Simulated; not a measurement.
# O4BrHoBi2, PBE: a self-consistent calculation at fixed positions

Program: an electronic-structure code (development build), plane waves with its own PAW datasets. The cell is a known structure type with other elements put in, then strained and with its atoms displaced. It was generated, and needn't be a real material.

## Input

Lengths are in Å, energies in eV and positions fractional. Keys for the starting density, mixing and convergence are left out.

```yaml
crystal:
  lattice:
    - [3.777609, 0.011126, -0.028253]
    - [0.011126, 3.804888, -0.001496]
    - [-0.066516, -0.003521, 8.960707]
  atoms:
    - { symbol: O, position: [0.490896, 0.040574, 0.872478] }
    - { symbol: O, position: [0.949831, 0.458898, 0.836757] }
    - { symbol: O, position: [0.448525, 0.998186, 0.169041] }
    - { symbol: O, position: [0.015961, 0.488746, 0.133637] }
    - { symbol: Br, position: [0.020633, 0.967976, 0.505314] }
    - { symbol: Ho, position: [0.979392, 0.037222, 0.981326] }
    - { symbol: Bi, position: [0.561017, 0.483465, 0.739598] }
    - { symbol: Bi, position: [0.446168, 0.528801, 0.286552] }
kpoints:
  mp_grid: { grid: [5, 5, 2], shift: [0.0, 0.0, 0.5] }
magnetization:
  spin_polarized: false
scf:
  occupations: { method: fermi_dirac }
  lower_state_search: "off"
hamiltonian:
  pseudopotentials: { kind: paw }
  xc: pbe
basis:
  ecutwfc: 420
```

## Result

- Free energy: -41162.9930 eV per cell, -5145.3741 eV per atom (its zero depends on the PAW datasets)
- Energy extrapolated to zero smearing: -41162.6628 eV per cell
- Valence electrons: 82
- k-points at the start of the run: 25
- Spin: not polarised

Electrons near each atom are the smooth valence density's integral over a sphere (radii in Å: O 0.95, Br 1.40, Ho 1.40, Bi 1.40). The spheres may overlap, only waves up to 11 Å⁻¹ are summed, and the values aren't ionic charges.

| Atom | Electrons |
|---|---|
| O 1 | 5.83 |
| O 2 | 6.08 |
| O 3 | 5.69 |
| O 4 | 5.69 |
| Br 5 | 6.11 |
| Ho 6 | 19.35 |
| Bi 7 | 13.63 |
| Bi 8 | 12.85 |

Long-wave Fourier components of the smooth valence density, as its integral over the cell times exp(-iG·r), in electrons:

| h k l | d, Å | Re | Im |
|---|---|---|---|
| 0 0 1 | 8.960 | 23.0 | 2.51 |
| 0 0 2 | 4.480 | -5.28 | 7.03 |
| 0 1 0 | 3.805 | 0.10 | -4.95 |
| 1 0 0 | 3.777 | 1.41 | 0.97 |
| 0 1 -1 | 3.503 | 8.93 | -6.37 |
| 0 1 1 | 3.501 | 18.2 | -6.05 |
| 1 0 -1 | 3.499 | 22.9 | -0.31 |
| 1 0 1 | 3.462 | 4.52 | 5.03 |
| 0 0 3 | 2.987 | 0.40 | 4.19 |
| 1 0 -2 | 2.909 | 30.5 | 1.82 |
| 0 1 -2 | 2.901 | 27.3 | -3.95 |
| 0 1 2 | 2.899 | 31.3 | -0.67 |
| 1 0 2 | 2.867 | 26.8 | 0.14 |
| 1 1 0 | 2.688 | 12.5 | -4.65 |

This state isn't known to be the ground state.
